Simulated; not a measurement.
# Mg16O16, r2SCAN +U: a self-consistent calculation at fixed positions

Program: an electronic-structure code (development build), plane waves with its own PAW datasets. The cell is a crystal's, with a point defect. It was generated, and needn't be a real material.

## Input

Lengths are in Å, energies in eV and positions fractional. Keys for the starting density, mixing and convergence are left out.

```yaml
crystal:
  lattice:
    - [-4.2045049, 4.2045049, 4.2045049]
    - [4.2045049, -4.2045049, 4.2045049]
    - [4.2045049, 4.2045049, -4.2045049]
  atoms:
    - { symbol: Mg, position: [0.990427866, 0.990427866, 0.0] }
    - { symbol: Mg, position: [0.990427866, 0.25, 0.740427866] }
    - { symbol: Mg, position: [0.0, 0.5, 0.5] }
    - { symbol: Mg, position: [0.0, 0.75, 0.25] }
    - { symbol: Mg, position: [0.25, 0.990427866, 0.740427866] }
    - { symbol: Mg, position: [0.25, 0.25, 0.5] }
    - { symbol: Mg, position: [0.25, 0.509572134, 0.259572134] }
    - { symbol: Mg, position: [0.25, 0.75, 0.0] }
    - { symbol: Mg, position: [0.5, 0.0, 0.5] }
    - { symbol: Mg, position: [0.509572134, 0.25, 0.259572134] }
    - { symbol: Mg, position: [0.509572134, 0.509572134, 0.0] }
    - { symbol: Mg, position: [0.5, 0.75, 0.75] }
    - { symbol: Mg, position: [0.75, 0.0, 0.25] }
    - { symbol: Mg, position: [0.75, 0.25, 0.0] }
    - { symbol: Mg, position: [0.75, 0.5, 0.75] }
    - { symbol: Mg, position: [0.75, 0.75, 0.5] }
    - { symbol: O, position: [0.5, 0.5, 0.5] }
    - { symbol: O, position: [0.5, 0.75, 0.25] }
    - { symbol: O, position: [0.5, 0.0, 0.0] }
    - { symbol: O, position: [0.5, 0.25, 0.75] }
    - { symbol: O, position: [0.75, 0.5, 0.25] }
    - { symbol: O, position: [0.75, 0.75, 0.0] }
    - { symbol: O, position: [0.75, 0.0, 0.75] }
    - { symbol: O, position: [0.75, 0.25, 0.5] }
    - { symbol: O, position: [0.0, 0.5, 0.0] }
    - { symbol: O, position: [0.0, 0.75, 0.75] }
    - { symbol: O, position: [0.0, 0.0, 0.5] }
    - { symbol: O, position: [0.0, 0.25, 0.25] }
    - { symbol: O, position: [0.25, 0.5, 0.75] }
    - { symbol: O, position: [0.25, 0.75, 0.5] }
    - { symbol: O, position: [0.25, 0.0, 0.25] }
    - { symbol: O, position: [0.25, 0.25, 0.0], spin: 1.0 }
kpoints:
  mp_grid: { grid: [3, 3, 3], shift: [0.0, 0.0, 0.0] }
magnetization:
  spin_polarized: true
scf:
  occupations: { method: fermi_dirac }
hamiltonian:
  pseudopotentials: { kind: paw }
  xc: r2scan
  hubbard:
    projectors: all-electron-ortho-atomic
    sites: [{ species: O, l: p, u_eff: 7.48 }]
basis:
  ecutwfc: 500
total_charge: 1
```

## Result

- Free energy: -39957.4924 eV per cell, -1248.6716 eV per atom (its zero depends on the PAW datasets)
- Energy extrapolated to zero smearing: -39957.4924 eV per cell
- Valence electrons: 255
- k-points at the start of the run: 14 (the crystal's symmetry wasn't imposed)
- Spin: collinear

Electrons near each atom are the smooth valence density's integral over a sphere (radii in Å: Mg 1.40, O 0.95). The spheres may overlap, only waves up to 11 Å⁻¹ are summed, and the values aren't ionic charges. The spin moments are the program's own, from other spheres that don't overlap.

| Atom | Electrons | Spin moment, μB |
|---|---|---|
| Mg 1 | 9.64 | 0.00 |
| Mg 2 | 9.68 | 0.00 |
| Mg 3 | 9.66 | 0.00 |
| Mg 4 | 9.66 | 0.00 |
| Mg 5 | 9.68 | 0.00 |
| Mg 6 | 9.67 | 0.00 |
| Mg 7 | 9.68 | 0.00 |
| Mg 8 | 9.67 | 0.00 |
| Mg 9 | 9.66 | 0.00 |
| Mg 10 | 9.68 | 0.00 |
| Mg 11 | 9.64 | 0.00 |
| Mg 12 | 9.66 | 0.00 |
| Mg 13 | 9.66 | 0.00 |
| Mg 14 | 9.67 | 0.00 |
| Mg 15 | 9.66 | 0.00 |
| Mg 16 | 9.67 | 0.00 |
| O 17 | 5.90 | 0.00 |
| O 18 | 5.90 | 0.01 |
| O 19 | 5.90 | 0.00 |
| O 20 | 5.90 | 0.01 |
| O 21 | 5.90 | 0.01 |
| O 22 | 5.93 | 0.00 |
| O 23 | 5.90 | 0.01 |
| O 24 | 5.93 | 0.00 |
| O 25 | 5.90 | 0.00 |
| O 26 | 5.90 | 0.01 |
| O 27 | 5.90 | 0.00 |
| O 28 | 5.90 | 0.01 |
| O 29 | 5.90 | 0.01 |
| O 30 | 5.93 | 0.00 |
| O 31 | 5.90 | 0.01 |
| O 32 | 5.56 | 0.82 |

Long-wave Fourier components of the smooth valence density, as its integral over the cell times exp(-iG·r), in electrons:

| h k l | d, Å | Re | Im |
|---|---|---|---|
| 0 0 1 | 5.946 | -2.47 | 0.00 |
| 0 1 0 | 5.946 | 0.00 | 2.44 |
| 0 1 -1 | 5.946 | 0.00 | 2.44 |
| 1 0 0 | 5.946 | 0.00 | 2.44 |
| 1 0 -1 | 5.946 | 0.00 | 2.44 |
| 1 -1 0 | 5.946 | -2.47 | 0.00 |
| 1 1 -1 | 4.205 | 0.17 | 0.00 |
| 1 -1 1 | 4.205 | -0.37 | 0.00 |
| 1 -1 -1 | 4.205 | -0.37 | 0.00 |
| 0 1 1 | 3.433 | 0.00 | 2.10 |
| 0 1 -2 | 3.433 | 0.00 | 2.10 |
| 0 2 -1 | 3.433 | 1.99 | 0.00 |
| 1 0 1 | 3.433 | 0.00 | 2.10 |
| 1 0 -2 | 3.433 | 0.00 | 2.10 |

This state isn't known to be the ground state.
